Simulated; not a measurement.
# Mg2Na2Au2, PBEsol: a self-consistent calculation at fixed positions

Program: an electronic-structure code (development build), plane waves with its own PAW datasets. The cell is a known structure type with other elements put in, then strained and with its atoms displaced. It was generated, and needn't be a real material.

## Input

Lengths are in Å, energies in eV and positions fractional. Keys for the starting density, mixing and convergence are left out.

```yaml
crystal:
  lattice:
    - [4.411239, -0.019135, -0.159125]
    - [-0.019135, 4.311189, 0.027829]
    - [-0.261275, 0.045694, 7.220348]
  atoms:
    - { symbol: Mg, position: [0.0218, 0.987381, 0.991097] }
    - { symbol: Mg, position: [0.547001, 0.476045, 0.978204] }
    - { symbol: Na, position: [0.487425, 0.985825, 0.640701] }
    - { symbol: Na, position: [0.978128, 0.46651, 0.338543] }
    - { symbol: Au, position: [0.465457, 0.052287, 0.195869] }
    - { symbol: Au, position: [0.970889, 0.497363, 0.832388] }
kpoints:
  mp_grid: { grid: [4, 4, 3], shift: [0.0, 0.0, 0.0] }
magnetization:
  spin_polarized: false
scf:
  occupations: { method: gaussian, width: 0.2429 }
  lower_state_search: "off"
hamiltonian:
  pseudopotentials: { kind: paw }
  xc: pbesol
basis:
  ecutwfc: 420
```

## Result

- Free energy: -32790.4091 eV per cell, -5465.0682 eV per atom (its zero depends on the PAW datasets)
- Energy extrapolated to zero smearing: -32790.3834 eV per cell
- Valence electrons: 76
- k-points at the start of the run: 26
- Spin: not polarised

Electrons near each atom are the smooth valence density's integral over a sphere (radii in Å: Mg 1.40, Na 1.40, Au 1.40). The spheres may overlap, only waves up to 11 Å⁻¹ are summed, and the values aren't ionic charges.

| Atom | Electrons |
|---|---|
| Mg 1 | 9.49 |
| Mg 2 | 9.60 |
| Na 3 | 8.26 |
| Na 4 | 8.27 |
| Au 5 | 17.93 |
| Au 6 | 18.08 |

Long-wave Fourier components of the smooth valence density, as its integral over the cell times exp(-iG·r), in electrons:

| h k l | d, Å | Re | Im |
|---|---|---|---|
| 0 0 1 | 7.206 | 23.1 | -0.15 |
| 1 0 0 | 4.402 | 0.33 | 1.22 |
| 0 1 0 | 4.311 | -0.60 | -6.57 |
| 1 0 -1 | 3.883 | 7.54 | -11.4 |
| 0 1 1 | 3.720 | -8.85 | -15.1 |
| 0 1 -1 | 3.679 | 2.48 | 11.4 |
| 1 0 1 | 3.642 | -0.65 | 13.2 |
| 0 0 2 | 3.603 | -6.91 | 5.45 |
| 1 -1 0 | 3.093 | -22.0 | -12.4 |
| 1 1 0 | 3.068 | -22.2 | -5.91 |
| 1 -1 -1 | 2.905 | 14.9 | -8.87 |
| 1 0 -2 | 2.892 | 6.93 | -26.2 |
| 1 1 -1 | 2.866 | 9.56 | -2.77 |
| 1 -1 1 | 2.783 | 8.83 | -6.37 |

This state isn't known to be the ground state.
